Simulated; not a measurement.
# Sr4Sb2Mn2O12, PBE: a self-consistent calculation at fixed positions

Program: an electronic-structure code (development build), plane waves with its own PAW datasets. The cell is disordered. It was generated, and needn't be a real material.

## Input

Lengths are in Å, energies in eV and positions fractional. Keys for the starting density, mixing and convergence are left out.

```yaml
crystal:
  lattice:
    - [7.16171, -0.391336, -0.387845]
    - [-0.304617, 7.198624, 0.642644]
    - [0.314186, 0.141862, 4.822226]
  atoms:
    - { symbol: Sr, position: [0.409288, 0.034912, 0.271446] }
    - { symbol: Sr, position: [0.930365, 0.376912, 0.791929] }
    - { symbol: Sr, position: [0.584057, 0.660539, 0.34627] }
    - { symbol: Sr, position: [0.434661, 0.412522, 0.888704] }
    - { symbol: Sb, position: [0.602464, 0.881931, 0.809935] }
    - { symbol: Sb, position: [0.964383, 0.628585, 0.215787] }
    - { symbol: Mn, position: [0.132925, 0.290506, 0.295542] }
    - { symbol: Mn, position: [0.915376, 0.775499, 0.672113] }
    - { symbol: O, position: [0.781937, 0.13918, 0.195291] }
    - { symbol: O, position: [0.872966, 0.996539, 0.99702] }
    - { symbol: O, position: [0.231317, 0.51037, 0.517724] }
    - { symbol: O, position: [0.567013, 0.16126, 0.67806] }
    - { symbol: O, position: [0.272275, 0.783261, 0.019967] }
    - { symbol: O, position: [0.896747, 0.09629, 0.562625] }
    - { symbol: O, position: [0.748908, 0.952164, 0.425478] }
    - { symbol: O, position: [0.522324, 0.327735, 0.433742] }
    - { symbol: O, position: [0.328024, 0.959965, 0.762078] }
    - { symbol: O, position: [0.851409, 0.342861, 0.306211] }
    - { symbol: O, position: [0.081102, 0.003794, 0.452884] }
    - { symbol: O, position: [0.063943, 0.029736, 0.792689] }
kpoints:
  mp_grid: { grid: [3, 3, 4], shift: [0.5, 0.5, 0.0] }
magnetization:
  spin_polarized: false
scf:
  occupations: { method: fermi_dirac, width: 0.0129 }
  lower_state_search: "off"
hamiltonian:
  pseudopotentials: { kind: paw }
  xc: pbe
basis:
  ecutwfc: 420
```

## Result

- Free energy: -41715.7927 eV per cell, -2085.7896 eV per atom (its zero depends on the PAW datasets)
- Energy extrapolated to zero smearing: -41715.7891 eV per cell
- Valence electrons: 172
- k-points at the start of the run: 19
- Spin: not polarised

Electrons near each atom are the smooth valence density's integral over a sphere (radii in Å: Sr 1.40, Sb 1.40, Mn 1.40, O 0.95). The spheres may overlap, only waves up to 11 Å⁻¹ are summed, and the values aren't ionic charges.

| Atom | Electrons |
|---|---|
| Sr 1 | 8.35 |
| Sr 2 | 8.33 |
| Sr 3 | 8.41 |
| Sr 4 | 8.22 |
| Sb 5 | 13.59 |
| Sb 6 | 13.26 |
| Mn 7 | 14.55 |
| Mn 8 | 14.76 |
| O 9 | 5.59 |
| O 10 | 5.58 |
| O 11 | 5.55 |
| O 12 | 5.64 |
| O 13 | 5.48 |
| O 14 | 5.61 |
| O 15 | 5.73 |
| O 16 | 5.59 |
| O 17 | 5.55 |
| O 18 | 5.65 |
| O 19 | 5.60 |
| O 20 | 5.51 |

Long-wave Fourier components of the smooth valence density, as the integral over the cell of the density times exp(-iG·r), in electrons:

| h k l | d, Å | Re | Im |
|---|---|---|---|
| 0 1 0 | 7.148 | 18.5 | -0.16 |
| 1 0 0 | 7.144 | 18.7 | 12.7 |
| 1 -1 0 | 5.335 | 4.14 | 9.66 |
| 1 1 0 | 4.812 | -14.2 | 10.1 |
| 0 0 1 | 4.801 | -15.4 | -1.77 |
| 0 1 1 | 4.220 | -14.9 | 26.0 |
| 1 0 1 | 4.025 | -11.7 | -12.3 |
| 1 0 -1 | 3.946 | 0.18 | 5.45 |
| 0 1 -1 | 3.786 | 15.5 | -10.1 |
| 1 -1 -1 | 3.702 | -15.7 | -5.12 |
| 0 2 0 | 3.574 | 1.35 | 11.9 |
| 2 0 0 | 3.572 | 20.8 | 9.46 |
| 1 1 1 | 3.568 | -7.40 | -0.26 |
| 1 -1 1 | 3.449 | -7.44 | 5.90 |

This state isn't known to be the ground state. Spin polarisation was switched off, and a magnetic state may lie much lower.
